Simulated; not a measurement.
# Na3CI, BLYP: a self-consistent calculation at fixed positions

Program: an electronic-structure code (development build), plane waves with its own PAW datasets. The cell is a known structure type with other elements put in, at an estimated volume. It was generated, and needn't be a real material.

## Input

Lengths are in Å, energies in eV and positions fractional. Keys for the starting density, mixing and convergence are left out.

```yaml
crystal:
  lattice:
    - [4.794365, 0.0, 0.0]
    - [0.0, 4.794365, 0.0]
    - [0.0, 0.0, 4.794365]
  atoms:
    - { symbol: Na, position: [0.5, 0.0, 0.5] }
    - { symbol: Na, position: [0.0, 0.5, 0.5] }
    - { symbol: Na, position: [0.5, 0.5, 0.0] }
    - { symbol: C, position: [0.5, 0.5, 0.5] }
    - { symbol: I, position: [0.0, 0.0, 0.0] }
kpoints:
  mp_grid: { grid: [4, 4, 4], shift: [0.0, 0.0, 0.0] }
magnetization:
  spin_polarized: false
scf:
  occupations: { method: fermi_dirac }
  lower_state_search: "off"
hamiltonian:
  pseudopotentials: { kind: paw }
  xc: blyp
basis:
  ecutwfc: 420
```

## Result

- Free energy: -12249.0403 eV per cell, -2449.8081 eV per atom (its zero depends on the PAW datasets)
- Energy extrapolated to zero smearing: -12248.9290 eV per cell
- Valence electrons: 48
- k-points at the start of the run: 10
- Spin: not polarised

Electrons near each atom are the smooth valence density's integral over a sphere (radii in Å: Na 1.40, C 1.06, I 1.40). The spheres may overlap, only waves up to 11 Å⁻¹ are summed, and the values aren't ionic charges.

| Atom | Electrons |
|---|---|
| Na 1 | 8.40 |
| Na 2 | 8.40 |
| Na 3 | 8.40 |
| C 4 | 3.38 |
| I 5 | 15.15 |

Long-wave Fourier components of the smooth valence density, as its integral over the cell times exp(-iG·r), in electrons:

| h k l | d, Å | Re | Im |
|---|---|---|---|
| 0 0 1 | 4.794 | 2.40 | 0.00 |
| 0 1 0 | 4.794 | 2.40 | 0.00 |
| 1 0 0 | 4.794 | 2.40 | 0.00 |
| 0 1 1 | 3.390 | 7.01 | 0.00 |
| 0 1 -1 | 3.390 | 7.01 | 0.00 |
| 1 0 1 | 3.390 | 7.01 | 0.00 |
| 1 0 -1 | 3.390 | 7.01 | 0.00 |
| 1 1 0 | 3.390 | 7.01 | 0.00 |
| 1 -1 0 | 3.390 | 7.01 | 0.00 |
| 1 1 1 | 2.768 | 26.6 | 0.00 |
| 1 1 -1 | 2.768 | 26.6 | 0.00 |
| 1 -1 1 | 2.768 | 26.6 | 0.00 |
| 1 -1 -1 | 2.768 | 26.6 | 0.00 |
| 0 0 2 | 2.397 | 27.7 | 0.00 |

This state isn't known to be the ground state.
